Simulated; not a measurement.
# BiAlF4, PBE: a self-consistent calculation at fixed positions

Program: an electronic-structure code (development build), plane waves with its own PAW datasets. The cell is a known structure type with other elements put in, then strained and with its atoms displaced. It was generated, and needn't be a real material.

## Input

Lengths are in Å, energies in eV and positions fractional. Keys for the starting density, mixing and convergence are left out.

```yaml
crystal:
  lattice:
    - [3.581533, 0.006977, 0.017239]
    - [0.006977, 3.585866, -0.010405]
    - [0.030298, -0.018288, 6.296659]
  atoms:
    - { symbol: Bi, position: [0.504203, 0.49405, 0.498466] }
    - { symbol: Al, position: [0.004765, 0.008467, 0.000494] }
    - { symbol: F, position: [0.496599, 0.999974, 0.001805] }
    - { symbol: F, position: [0.994986, 0.50657, 0.002513] }
    - { symbol: F, position: [0.997477, 0.005319, 0.275293] }
    - { symbol: F, position: [0.002215, 0.997487, 0.725587] }
kpoints:
  mp_grid: { grid: [5, 5, 3], shift: [0.0, 0.0, 0.5] }
magnetization:
  spin_polarized: false
scf:
  occupations: { method: fermi_dirac }
  lower_state_search: "off"
hamiltonian:
  pseudopotentials: { kind: paw }
  xc: pbe
basis:
  ecutwfc: 420
```

## Result

- Free energy: -16171.6690 eV per cell, -2695.2782 eV per atom (its zero depends on the PAW datasets)
- Energy extrapolated to zero smearing: -16171.6432 eV per cell
- Valence electrons: 46
- k-points at the start of the run: 38
- Spin: not polarised

Electrons near each atom are the smooth valence density's integral over a sphere (radii in Å: Bi 1.40, Al 1.40, F 0.96). The spheres may overlap, only waves up to 11 Å⁻¹ are summed, and the values aren't ionic charges.

| Atom | Electrons |
|---|---|
| Bi 1 | 12.52 |
| Al 2 | 5.36 |
| F 3 | 6.85 |
| F 4 | 6.84 |
| F 5 | 6.77 |
| F 6 | 6.77 |

Long-wave Fourier components of the smooth valence density, as its integral over the cell times exp(-iG·r), in electrons:

| h k l | d, Å | Re | Im |
|---|---|---|---|
| 0 0 1 | 6.296 | 0.58 | -0.30 |
| 0 1 0 | 3.586 | 3.51 | -0.24 |
| 1 0 0 | 3.581 | 3.50 | 0.28 |
| 0 0 2 | 3.148 | 9.39 | -0.09 |
| 1 0 1 | 3.126 | 7.04 | -0.12 |
| 0 1 -1 | 3.124 | 7.15 | 0.41 |
| 0 1 1 | 3.108 | 6.58 | 0.63 |
| 1 0 -1 | 3.100 | 6.65 | -0.24 |
| 1 1 0 | 2.539 | 6.45 | -0.09 |
| 1 -1 0 | 2.529 | 6.41 | -0.78 |
| 1 0 2 | 2.376 | -14.9 | 0.08 |
| 0 1 -2 | 2.373 | -14.9 | 0.07 |
| 0 1 2 | 2.359 | -14.7 | 0.03 |
| 1 1 1 | 2.357 | -16.6 | -0.05 |

This state isn't known to be the ground state.
